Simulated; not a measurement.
# Os2Ga4, r2SCAN: a self-consistent calculation at fixed positions

Program: an electronic-structure code (development build), plane waves with its own PAW datasets. The cell is a known structure type with other elements put in, then strained and with its atoms displaced. It was generated, and needn't be a real material.

## Input

Lengths are in Å, energies in eV and positions fractional. Keys for the starting density, mixing and convergence are left out.

```yaml
crystal:
  lattice:
    - [5.92396, 0.018997, -0.06695]
    - [0.011648, 3.474381, 0.003558]
    - [-0.058546, 0.005075, 5.070262]
  atoms:
    - { symbol: Os, position: [0.244871, 0.28733, 0.133007] }
    - { symbol: Os, position: [0.712206, 0.826796, 0.823065] }
    - { symbol: Ga, position: [0.064751, 0.340965, 0.615973] }
    - { symbol: Ga, position: [0.456362, 0.276065, 0.611992] }
    - { symbol: Ga, position: [0.582198, 0.776582, 0.37276] }
    - { symbol: Ga, position: [0.944317, 0.679633, 0.322851] }
kpoints:
  mp_grid: { grid: [3, 5, 4], shift: [0.5, 0.0, 0.5] }
magnetization:
  spin_polarized: false
scf:
  occupations: { method: fermi_dirac }
  lower_state_search: "off"
hamiltonian:
  pseudopotentials: { kind: paw }
  xc: r2scan
basis:
  ecutwfc: 500
```

## Result

- Free energy: -37950.4403 eV per cell, -6325.0734 eV per atom (its zero depends on the PAW datasets)
- Energy extrapolated to zero smearing: -37950.3962 eV per cell
- Valence electrons: 84
- k-points at the start of the run: 30
- Spin: not polarised

Electrons near each atom are the smooth valence density's integral over a sphere (radii in Å: Os 1.40, Ga 1.40). The spheres may overlap, only waves up to 11 Å⁻¹ are summed, and the values aren't ionic charges.

| Atom | Electrons |
|---|---|
| Os 1 | 14.51 |
| Os 2 | 14.66 |
| Ga 3 | 12.51 |
| Ga 4 | 12.72 |
| Ga 5 | 12.72 |
| Ga 6 | 12.74 |

Long-wave Fourier components of the smooth valence density, as its integral over the cell times exp(-iG·r), in electrons:

| h k l | d, Å | Re | Im |
|---|---|---|---|
| 1 0 0 | 5.923 | -2.51 | 1.58 |
| 0 0 1 | 5.069 | -15.2 | -1.35 |
| 1 0 -1 | 3.896 | 8.57 | 2.40 |
| 1 0 1 | 3.808 | -5.27 | -7.64 |
| 0 1 0 | 3.474 | -7.06 | -0.26 |
| 1 1 0 | 3.005 | -38.5 | 7.32 |
| 1 -1 0 | 2.988 | 20.1 | 8.61 |
| 2 0 0 | 2.961 | 8.54 | -8.56 |
| 0 1 1 | 2.869 | 16.6 | 3.73 |
| 0 1 -1 | 2.863 | -5.15 | -3.03 |
| 1 1 -1 | 2.596 | 6.22 | -1.96 |
| 1 -1 -1 | 2.589 | 9.50 | 1.71 |
| 2 0 -1 | 2.583 | -27.2 | 2.69 |
| 1 1 1 | 2.574 | 1.93 | 3.68 |

This state isn't known to be the ground state.
